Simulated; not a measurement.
# SrCoO3, PBE with spin-orbit coupling: a self-consistent calculation at fixed positions

Program: an electronic-structure code (development build), plane waves with its own PAW datasets. The cell matches entry 1551939 of the Crystallography Open Database, at 1.050 times its volume per atom.

## Input

Lengths are in Å, energies in eV and positions fractional. Keys for the starting density, mixing and convergence are left out.

```yaml
crystal:
  lattice:
    - [3.89131527, 0.0, 0.0]
    - [0.0, 3.89131527, 0.0]
    - [0.0, 0.0, 3.89131527]
  atoms:
    - { symbol: Sr, position: [0.0, 0.0, 0.0] }
    - { symbol: Co, position: [0.5, 0.5, 0.5], spin: 3, spin_axis: [0.1226, 0.38934, 0.9129] }
    - { symbol: O, position: [0.5, 0.5, 0.0] }
    - { symbol: O, position: [0.0, 0.5, 0.5] }
    - { symbol: O, position: [0.5, 0.0, 0.5] }
kpoints:
  mp_grid: { grid: [5, 5, 5], shift: [0.5, 0.5, 0.5] }
magnetization:
  noncollinear: true
  spin_orbit: true
scf:
  occupations: { method: fermi_dirac }
hamiltonian:
  pseudopotentials: { kind: paw_fr }
  xc: pbe
basis:
  ecutwfc: 420
```

## Result

- Free energy: -10374.6328 eV per cell, -2074.9266 eV per atom (its zero depends on the PAW datasets)
- Energy extrapolated to zero smearing: -10374.5694 eV per cell
- Valence electrons: 45
- k-points at the start of the run: 63
- Spin: spinor wavefunctions
- Total spin moment of the cell: about (0.3, 1.1, 2.5) μB

Electrons near each atom are the smooth valence density's integral over a sphere (radii in Å: Sr 1.40, Co 1.39, O 0.95). The spheres may overlap, only waves up to 11 Å⁻¹ are summed, and the values aren't ionic charges. The spin moments are the program's own, under a smooth weight round each atom that overlaps its neighbours', so an atom can show some of a neighbour's spin and they needn't add up to the total.

| Atom | Electrons | Spin moment (x, y, z), μB |
|---|---|---|
| Sr 1 | 8.04 | 0.00, 0.01, 0.01 |
| Co 2 | 17.39 | 0.25, 0.79, 1.84 |
| O 3 | 5.62 | 0.05, 0.15, 0.34 |
| O 4 | 5.62 | 0.05, 0.15, 0.34 |
| O 5 | 5.62 | 0.05, 0.15, 0.34 |

Long-wave Fourier components of the smooth valence density, as its integral over the cell times exp(-iG·r), in electrons:

| h k l | d, Å | Re | Im |
|---|---|---|---|
| 0 0 1 | 3.891 | -12.8 | 0.00 |
| 0 1 0 | 3.891 | -12.8 | 0.00 |
| 1 0 0 | 3.891 | -12.8 | 0.00 |
| 0 1 1 | 2.752 | 11.7 | 0.00 |
| 0 1 -1 | 2.752 | 11.7 | 0.00 |
| 1 0 1 | 2.752 | 11.7 | 0.00 |
| 1 0 -1 | 2.752 | 11.7 | 0.00 |
| 1 1 0 | 2.752 | 11.7 | 0.00 |
| 1 -1 0 | 2.752 | 11.7 | 0.00 |
| 1 1 1 | 2.247 | 3.03 | 0.00 |
| 1 1 -1 | 2.247 | 3.03 | 0.00 |
| 1 -1 1 | 2.247 | 3.03 | 0.00 |
| 1 -1 -1 | 2.247 | 3.03 | 0.00 |
| 0 0 2 | 1.946 | 20.0 | 0.00 |

This state isn't known to be the ground state.
